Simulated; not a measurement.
# O6Li2I2, BLYP: a self-consistent calculation at fixed positions

Program: an electronic-structure code (development build), plane waves with its own PAW datasets. The cell is a slab in vacuum. It was generated, and needn't be a real material.

## Input

Lengths are in Å, energies in eV and positions fractional. Keys for the starting density, mixing and convergence are left out.

```yaml
crystal:
  lattice:
    - [7.539562, 0.0, 0.0]
    - [-2.003177, -4.991997, 0.0]
    - [0.0, 0.0, 19.89201712]
  atoms:
    - { symbol: O, position: [0.441257, 0.126041, 0.54671443] }
    - { symbol: O, position: [0.828246, 0.109602, 0.49934484] }
    - { symbol: O, position: [0.513514, 0.630698, 0.57269291] }
    - { symbol: O, position: [0.613202, 0.626953, 0.42730709] }
    - { symbol: O, position: [0.227218, 0.646832, 0.47148087] }
    - { symbol: O, position: [0.020512, 0.837702, 0.57254] }
    - { symbol: Li, position: [0.54059, 0.894038, 0.48664735] }
    - { symbol: Li, position: [0.26837, 0.738587, 0.57055021] }
    - { symbol: I, position: [0.05869, 0.12732, 0.53074564] }
    - { symbol: I, position: [0.637057, 0.415904, 0.55864992] }
kpoints:
  mp_grid: { grid: [3, 4, 1], shift: [0.5, 0.0, 0.0] }
magnetization:
  spin_polarized: false
scf:
  occupations: { method: fermi_dirac }
  lower_state_search: "off"
hamiltonian:
  pseudopotentials: { kind: paw }
  xc: blyp
efield:
  axis: 3
  dipole_correction: true
basis:
  ecutwfc: 420
```

## Result

- Free energy: -18872.9180 eV per cell, -1887.2918 eV per atom (its zero depends on the PAW datasets)
- Energy extrapolated to zero smearing: -18872.7237 eV per cell
- Valence electrons: 76
- k-points at the start of the run: 7
- Spin: not polarised

Electrons near each atom are the smooth valence density's integral over a sphere (radii in Å: O 0.95, Li 1.40, I 1.40). The spheres may overlap, only waves up to 11 Å⁻¹ are summed, and the values aren't ionic charges.

| Atom | Electrons |
|---|---|
| O 1 | 5.85 |
| O 2 | 5.68 |
| O 3 | 5.78 |
| O 4 | 5.20 |
| O 5 | 5.30 |
| O 6 | 5.85 |
| Li 7 | 3.07 |
| Li 8 | 3.00 |
| I 9 | 15.96 |
| I 10 | 15.99 |

Long-wave Fourier components of the smooth valence density, as the integral over the cell of the density times exp(-iG·r), in electrons:

| h k l | d, Å | Re | Im |
|---|---|---|---|
| 0 0 1 | 19.892 | -71.2 | 13.3 |
| 0 0 2 | 9.946 | 58.0 | -23.9 |
| 1 0 0 | 6.997 | -4.78 | 4.79 |
| 0 0 3 | 6.631 | -39.6 | 30.0 |
| 1 0 1 | 6.601 | 3.12 | -4.67 |
| 1 0 -1 | 6.601 | 4.22 | -3.56 |
| 1 0 2 | 5.723 | 0.41 | 3.26 |
| 1 0 -2 | 5.723 | -1.73 | 1.37 |
| 1 -1 0 | 5.049 | 14.7 | -3.12 |
| 0 1 0 | 4.992 | -0.61 | -2.95 |
| 0 0 4 | 4.973 | 20.0 | -30.9 |
| 1 -1 1 | 4.894 | -6.97 | 5.08 |
| 1 -1 -1 | 4.894 | -19.6 | -0.93 |
| 0 1 1 | 4.842 | 2.74 | 4.11 |

This state isn't known to be the ground state.
